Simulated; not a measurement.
# Hf2Ca4P4, PBE with spin-orbit coupling: a self-consistent calculation at fixed positions

Program: an electronic-structure code (development build), plane waves with its own PAW datasets. The cell is a crystal's, with a point defect. It was generated, and needn't be a real material.

## Input

Lengths are in Å, energies in eV and positions fractional. Keys for the starting density, mixing and convergence are left out.

```yaml
crystal:
  lattice:
    - [4.2513, 0.021794, -0.018615]
    - [2.083892, -8.092983, -0.003439]
    - [0.031259, 0.005143, -7.113811]
  atoms:
    - { symbol: Hf, position: [0.267091, 0.396347, 0.438963] }
    - { symbol: Ca, position: [0.724308, 0.596231, 0.940875] }
    - { symbol: Ca, position: [0.544947, 0.08281, 0.767743] }
    - { symbol: Ca, position: [0.597644, 0.887882, 0.272586] }
    - { symbol: Ca, position: [0.064324, 0.81023, 0.582702] }
    - { symbol: Hf, position: [0.84215, 0.178114, 0.113573] }
    - { symbol: P, position: [0.115251, 0.89337, 0.985742] }
    - { symbol: P, position: [0.912691, 0.102579, 0.47319] }
    - { symbol: P, position: [0.372424, 0.340689, 0.001672] }
    - { symbol: P, position: [0.664505, 0.660654, 0.497417] }
kpoints:
  mp_grid: { grid: [5, 3, 3], shift: [0.0, 0.0, 0.0] }
magnetization:
  noncollinear: true
  spin_orbit: true
scf:
  occupations: { method: gaussian, width: 0.1095 }
hamiltonian:
  pseudopotentials: { kind: paw_fr }
  xc: pbe
total_charge: 1
basis:
  ecutwfc: 420
```

## Result

- Free energy: -41783.8539 eV per cell, -4178.3854 eV per atom (its zero depends on the PAW datasets)
- Energy extrapolated to zero smearing: -41783.8339 eV per cell
- Valence electrons: 111
- k-points at the start of the run: 23
- Spin: spinor wavefunctions, with every site's spin moment under 0.01 μB

Electrons near each atom are the smooth valence density's integral over a sphere (radii in Å: Hf 1.40, Ca 1.40, P 1.39). The spheres may overlap, only waves up to 11 Å⁻¹ are summed, and the values aren't ionic charges.

| Atom | Electrons |
|---|---|
| Hf 1 | 23.49 |
| Ca 2 | 8.32 |
| Ca 3 | 8.59 |
| Ca 4 | 8.67 |
| Ca 5 | 8.85 |
| Hf 6 | 24.10 |
| P 7 | 4.51 |
| P 8 | 4.56 |
| P 9 | 4.68 |
| P 10 | 4.61 |

Long-wave Fourier components of the smooth valence density, as its integral over the cell times exp(-iG·r), in electrons:

| h k l | d, Å | Re | Im |
|---|---|---|---|
| 0 1 0 | 8.104 | 4.21 | -21.7 |
| 0 0 1 | 7.114 | -3.78 | -17.5 |
| 0 1 -1 | 5.350 | 30.3 | -8.01 |
| 0 1 1 | 5.342 | -0.02 | -7.93 |
| 1 0 0 | 4.122 | 3.10 | 7.08 |
| 1 1 0 | 4.102 | 3.98 | 17.8 |
| 0 2 0 | 4.052 | -6.27 | 2.78 |
| 1 0 1 | 3.580 | 7.73 | 25.8 |
| 1 1 1 | 3.566 | 17.3 | -26.6 |
| 0 0 2 | 3.557 | 21.9 | -2.43 |
| 1 0 -1 | 3.553 | -1.54 | 35.0 |
| 1 1 -1 | 3.541 | 18.9 | -15.1 |
| 0 2 -1 | 3.523 | -15.3 | -36.1 |
| 0 2 1 | 3.519 | 0.80 | -23.2 |

A later search on this cell and these settings reached a state 3.6 meV per atom lower, so the state above isn't the ground state.
